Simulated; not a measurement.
# Ce2Cr6, PBE: a self-consistent calculation at fixed positions

Program: an electronic-structure code (development build), plane waves with its own PAW datasets. The cell is a known structure type with other elements put in, at an estimated volume. It was generated, and needn't be a real material.

## Input

Lengths are in Å, energies in eV and positions fractional. Keys for the starting density, mixing and convergence are left out.

```yaml
crystal:
  lattice:
    - [3.50572275, 3.50572275, 7.01144551]
    - [-3.50572275, 3.50572275, 0.0]
    - [3.50572275, 3.50572275, 0.0]
  atoms:
    - { symbol: Ce, position: [0.0, 0.0, 0.0], spin: 1.0 }
    - { symbol: Ce, position: [0.5, 0.5, 0.0], spin: 1.0 }
    - { symbol: Cr, position: [0.0, 0.5, 0.5], spin: 3.0 }
    - { symbol: Cr, position: [0.5, 0.0, 0.5], spin: 3.0 }
    - { symbol: Cr, position: [0.25, 0.0, 0.25], spin: 3.0 }
    - { symbol: Cr, position: [0.75, 0.5, 0.25], spin: 3.0 }
    - { symbol: Cr, position: [0.25, 0.5, 0.75], spin: 3.0 }
    - { symbol: Cr, position: [0.75, 0.0, 0.75], spin: 3.0 }
kpoints:
  mp_grid: { grid: [3, 4, 5], shift: [0.0, 0.5, 0.5] }
magnetization:
  spin_polarized: true
scf:
  occupations: { method: fermi_dirac }
hamiltonian:
  pseudopotentials: { kind: paw }
  xc: pbe
basis:
  ecutwfc: 420
```

## Result

- Free energy: -33412.2260 eV per cell, -4176.5282 eV per atom (its zero depends on the PAW datasets)
- Energy extrapolated to zero smearing: -33411.9996 eV per cell
- Valence electrons: 108
- k-points at the start of the run: 16
- Spin: collinear
- Total spin moment of the cell: about 6.2 μB

Electrons near each atom are the smooth valence density's integral over a sphere (radii in Å: Ce 1.40, Cr 1.40). The spheres may overlap, only waves up to 11 Å⁻¹ are summed, and the values aren't ionic charges. The spin moments are the program's own, from other spheres that don't overlap.

| Atom | Electrons | Spin moment, μB |
|---|---|---|
| Ce 1 | 9.40 | -0.20 |
| Ce 2 | 9.40 | -0.20 |
| Cr 3 | 12.88 | -3.63 |
| Cr 4 | 12.88 | -3.63 |
| Cr 5 | 12.99 | 3.40 |
| Cr 6 | 12.99 | 3.40 |
| Cr 7 | 12.99 | 3.40 |
| Cr 8 | 12.99 | 3.40 |

Long-wave Fourier components of the smooth valence density, as its integral over the cell times exp(-iG·r), in electrons:

| h k l | d, Å | Re | Im |
|---|---|---|---|
| 1 1 0 | 4.048 | -8.41 | 0.00 |
| 1 -1 0 | 4.048 | -8.41 | 0.00 |
| 0 0 1 | 4.048 | -8.41 | 0.00 |
| 2 0 1 | 4.048 | -8.41 | 0.00 |
| 2 0 0 | 3.506 | -9.07 | 0.00 |
| 1 1 1 | 3.506 | -9.07 | 0.00 |
| 1 -1 1 | 3.506 | -9.07 | 0.00 |
| 1 1 -1 | 2.479 | 54.7 | 0.00 |
| 1 -1 -1 | 2.479 | 54.7 | 0.00 |
| 3 1 1 | 2.479 | 54.7 | 0.00 |
| 3 -1 1 | 2.479 | 54.7 | 0.00 |
| 0 2 0 | 2.479 | 54.7 | 0.00 |
| 2 0 2 | 2.479 | 54.7 | 0.00 |
| 2 0 -1 | 2.114 | -10.1 | 0.00 |

This state isn't known to be the ground state. An open f shell has many self-consistent states, and a run often ends in a higher one.
